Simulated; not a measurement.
# Sn4Sr2Cu2, HSE06: a self-consistent calculation at fixed positions

Program: an electronic-structure code (development build), plane waves with its own PAW datasets. The cell is strained, with displaced atoms. It was generated, and needn't be a real material.

## Input

Lengths are in Å, energies in eV and positions fractional. Keys for the starting density, mixing and convergence are left out.

```yaml
crystal:
  lattice:
    - [4.502371, 0.002013, -0.039655]
    - [2.24688, -9.557757, 0.008273]
    - [0.039221, 0.012994, -4.434159]
  atoms:
    - { symbol: Sn, position: [0.013208, 0.911143, 0.719893] }
    - { symbol: Sn, position: [0.956401, 0.086409, 0.237402] }
    - { symbol: Sr, position: [0.399229, 0.213594, 0.72328] }
    - { symbol: Sr, position: [0.631852, 0.765384, 0.24634] }
    - { symbol: Sn, position: [0.763532, 0.500184, 0.743392] }
    - { symbol: Sn, position: [0.275254, 0.505766, 0.252849] }
    - { symbol: Cu, position: [0.178812, 0.642419, 0.73053] }
    - { symbol: Cu, position: [0.845205, 0.344844, 0.239087] }
kpoints:
  mp_grid: { grid: [3, 1, 3], shift: [0, 0, 0] }
magnetization:
  spin_polarized: false
scf:
  occupations: { method: gaussian, width: 0.0564 }
hamiltonian:
  pseudopotentials: { kind: paw }
  xc: hse06
basis:
  ecutwfc: 420
```

## Result

The hybrid ran on the mesh above. Its free energy and density were then corrected to a 4×2×4 mesh, by adding the change that a PBE run showed between the two meshes.

- Free energy: -44458.4280 eV per cell, -5557.3035 eV per atom (its zero depends on the PAW datasets)
- Valence electrons: 114
- k-points at the start of the run: 5
- Spin: not polarised

Electrons near each atom are the smooth valence density's integral over a sphere (radii in Å: Sn 1.40, Sr 1.40, Cu 1.40). The spheres may overlap, only waves up to 11 Å⁻¹ are summed, and the values aren't ionic charges.

| Atom | Electrons |
|---|---|
| Sn 1 | 12.38 |
| Sn 2 | 12.41 |
| Sr 3 | 8.02 |
| Sr 4 | 8.05 |
| Sn 5 | 12.39 |
| Sn 6 | 12.39 |
| Cu 7 | 18.79 |
| Cu 8 | 18.69 |

Long-wave Fourier components of the smooth valence density, as its integral over the cell times exp(-iG·r), in electrons:

| h k l | d, Å | Re | Im |
|---|---|---|---|
| 0 1 0 | 9.559 | -22.8 | -0.02 |
| 0 2 0 | 4.779 | 8.81 | -3.21 |
| 0 0 1 | 4.434 | -3.66 | -0.35 |
| 1 0 0 | 4.383 | 26.7 | 1.79 |
| 1 1 0 | 4.381 | 23.7 | 1.71 |
| 0 1 -1 | 4.031 | 24.3 | -2.35 |
| 0 1 1 | 4.013 | -24.2 | -3.19 |
| 1 -1 0 | 3.678 | -10.8 | 3.85 |
| 1 2 0 | 3.675 | -15.3 | 1.53 |
| 0 2 -1 | 3.260 | -16.0 | -1.46 |
| 0 2 1 | 3.241 | 15.5 | 3.60 |
| 0 3 0 | 3.186 | 5.35 | 3.43 |
| 1 0 1 | 3.146 | 17.5 | 2.85 |
| 1 1 1 | 3.141 | -23.1 | -5.86 |

This state isn't known to be the ground state.
